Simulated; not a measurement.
# LaAu2Ge2, BLYP: a self-consistent calculation at fixed positions

Program: an electronic-structure code (development build), plane waves with its own PAW datasets. The cell is a crystal's, with a point defect. It was generated, and needn't be a real material.

## Input

Lengths are in Å, energies in eV and positions fractional. Keys for the starting density, mixing and convergence are left out.

```yaml
crystal:
  lattice:
    - [-0.011426, 4.403458, 0.040904]
    - [4.490611, -0.011426, -0.010791]
    - [2.251974, 2.149081, -4.914332]
  atoms:
    - { symbol: La, position: [0.076106, 0.986909, 0.930792] }
    - { symbol: Au, position: [0.349411, 0.390675, 0.230309] }
    - { symbol: Ge, position: [0.634097, 0.664575, 0.69795] }
    - { symbol: Ge, position: [0.752345, 0.184308, 0.545325] }
    - { symbol: Au, position: [0.279811, 0.772542, 0.485707] }
kpoints:
  mp_grid: { grid: [5, 5, 4], shift: [0.0, 0.0, 0.5] }
magnetization:
  spin_polarized: false
scf:
  occupations: { method: gaussian, width: 0.0447 }
  lower_state_search: "off"
hamiltonian:
  pseudopotentials: { kind: paw }
  xc: blyp
basis:
  ecutwfc: 420
```

## Result

- Free energy: -41230.5209 eV per cell, -8246.1042 eV per atom (its zero depends on the PAW datasets)
- Energy extrapolated to zero smearing: -41230.5191 eV per cell
- Valence electrons: 77
- k-points at the start of the run: 50
- Spin: not polarised

Electrons near each atom are the smooth valence density's integral over a sphere (radii in Å: La 1.40, Au 1.40, Ge 1.40). The spheres may overlap, only waves up to 11 Å⁻¹ are summed, and the values aren't ionic charges.

| Atom | Electrons |
|---|---|
| La 1 | 8.32 |
| Au 2 | 18.09 |
| Ge 3 | 13.70 |
| Ge 4 | 13.45 |
| Au 5 | 18.27 |

Long-wave Fourier components of the smooth valence density, as its integral over the cell times exp(-iG·r), in electrons:

| h k l | d, Å | Re | Im |
|---|---|---|---|
| 0 0 1 | 4.929 | -22.4 | 0.76 |
| 0 1 1 | 4.094 | -14.7 | 1.20 |
| 0 1 0 | 4.079 | -4.34 | 5.01 |
| 1 0 0 | 4.048 | -13.1 | -9.13 |
| 1 0 1 | 3.992 | -14.0 | 0.52 |
| 1 -1 0 | 3.152 | 3.91 | 7.45 |
| 1 1 1 | 3.136 | 4.44 | 4.39 |
| 1 -1 -1 | 2.676 | 18.4 | -3.99 |
| 0 1 2 | 2.658 | 14.6 | 9.10 |
| 1 1 0 | 2.658 | 17.7 | 0.69 |
| 1 0 -1 | 2.657 | 23.1 | -4.76 |
| 0 1 -1 | 2.646 | 9.14 | -11.2 |
| 1 -1 1 | 2.635 | 19.6 | -7.58 |
| 1 1 2 | 2.634 | 21.9 | -3.03 |

This state isn't known to be the ground state.
